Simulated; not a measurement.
# Na2Ca4Cl2O6, r2SCAN: a self-consistent calculation at fixed positions

Program: an electronic-structure code (development build), plane waves with its own PAW datasets. The cell is a known structure type with other elements put in, at an estimated volume. It was generated, and needn't be a real material.

## Input

Lengths are in Å, energies in eV and positions fractional. Keys for the starting density, mixing and convergence are left out.

```yaml
crystal:
  lattice:
    - [3.755271, 0.0, 0.0]
    - [-1.877636, 3.252162, 0.0]
    - [0.0, 0.0, 18.015547]
  atoms:
    - { symbol: Na, position: [0.66667, 0.33333, 0.75] }
    - { symbol: Na, position: [0.33333, 0.66667, 0.25] }
    - { symbol: Ca, position: [0.33333, 0.66667, 0.60842] }
    - { symbol: Ca, position: [0.66667, 0.33333, 0.10842] }
    - { symbol: Ca, position: [0.33333, 0.66667, 0.89158] }
    - { symbol: Ca, position: [0.66667, 0.33333, 0.39158] }
    - { symbol: Cl, position: [0.0, 0.0, 0.5] }
    - { symbol: Cl, position: [0.0, 0.0, 0.0] }
    - { symbol: O, position: [0.66667, 0.33333, 0.6353] }
    - { symbol: O, position: [0.33333, 0.66667, 0.1353] }
    - { symbol: O, position: [0.66667, 0.33333, 0.8647] }
    - { symbol: O, position: [0.33333, 0.66667, 0.3647] }
    - { symbol: O, position: [0.33333, 0.66667, 0.75] }
    - { symbol: O, position: [0.66667, 0.33333, 0.25] }
kpoints:
  mp_grid: { grid: [6, 6, 1], shift: [0.0, 0.0, 0.5] }
magnetization:
  spin_polarized: false
scf:
  occupations: { method: cold, width: 0.2682 }
  lower_state_search: "off"
hamiltonian:
  pseudopotentials: { kind: paw }
  xc: r2scan
basis:
  ecutwfc: 500
```

## Result

- Free energy: -15852.9453 eV per cell, -1132.3532 eV per atom (its zero depends on the PAW datasets)
- Energy extrapolated to zero smearing: -15852.8824 eV per cell
- Valence electrons: 108
- k-points at the start of the run: 7
- Spin: not polarised

Electrons near each atom are the smooth valence density's integral over a sphere (radii in Å: Na 1.40, Ca 1.40, Cl 1.28, O 0.95). The spheres may overlap, only waves up to 11 Å⁻¹ are summed, and the values aren't ionic charges.

| Atom | Electrons |
|---|---|
| Na 1 | 8.95 |
| Na 2 | 8.95 |
| Ca 3 | 8.66 |
| Ca 4 | 8.66 |
| Ca 5 | 8.66 |
| Ca 6 | 8.66 |
| Cl 7 | 6.28 |
| Cl 8 | 6.28 |
| O 9 | 5.61 |
| O 10 | 5.61 |
| O 11 | 5.61 |
| O 12 | 5.61 |
| O 13 | 5.44 |
| O 14 | 5.44 |

Long-wave Fourier components of the smooth valence density, as its integral over the cell times exp(-iG·r), in electrons:

| h k l | d, Å | Re | Im |
|---|---|---|---|
| 0 0 2 | 9.008 | -11.4 | 0.00 |
| 0 0 4 | 4.504 | -11.5 | 0.00 |
| 0 1 0 | 3.252 | -25.4 | 0.00 |
| 1 0 0 | 3.252 | -25.4 | 0.00 |
| 1 -1 0 | 3.252 | -25.4 | 0.00 |
| 0 1 1 | 3.200 | 3.23 | 0.00 |
| 0 1 -1 | 3.200 | -3.23 | 0.00 |
| 1 0 1 | 3.200 | -3.23 | 0.00 |
| 1 0 -1 | 3.200 | 3.23 | 0.00 |
| 1 -1 1 | 3.200 | 3.23 | 0.00 |
| 1 -1 -1 | 3.200 | -3.23 | 0.00 |
| 0 1 2 | 3.059 | 17.4 | 0.00 |
| 0 1 -2 | 3.059 | 17.4 | 0.00 |
| 1 0 2 | 3.059 | 17.4 | 0.00 |

This state isn't known to be the ground state.
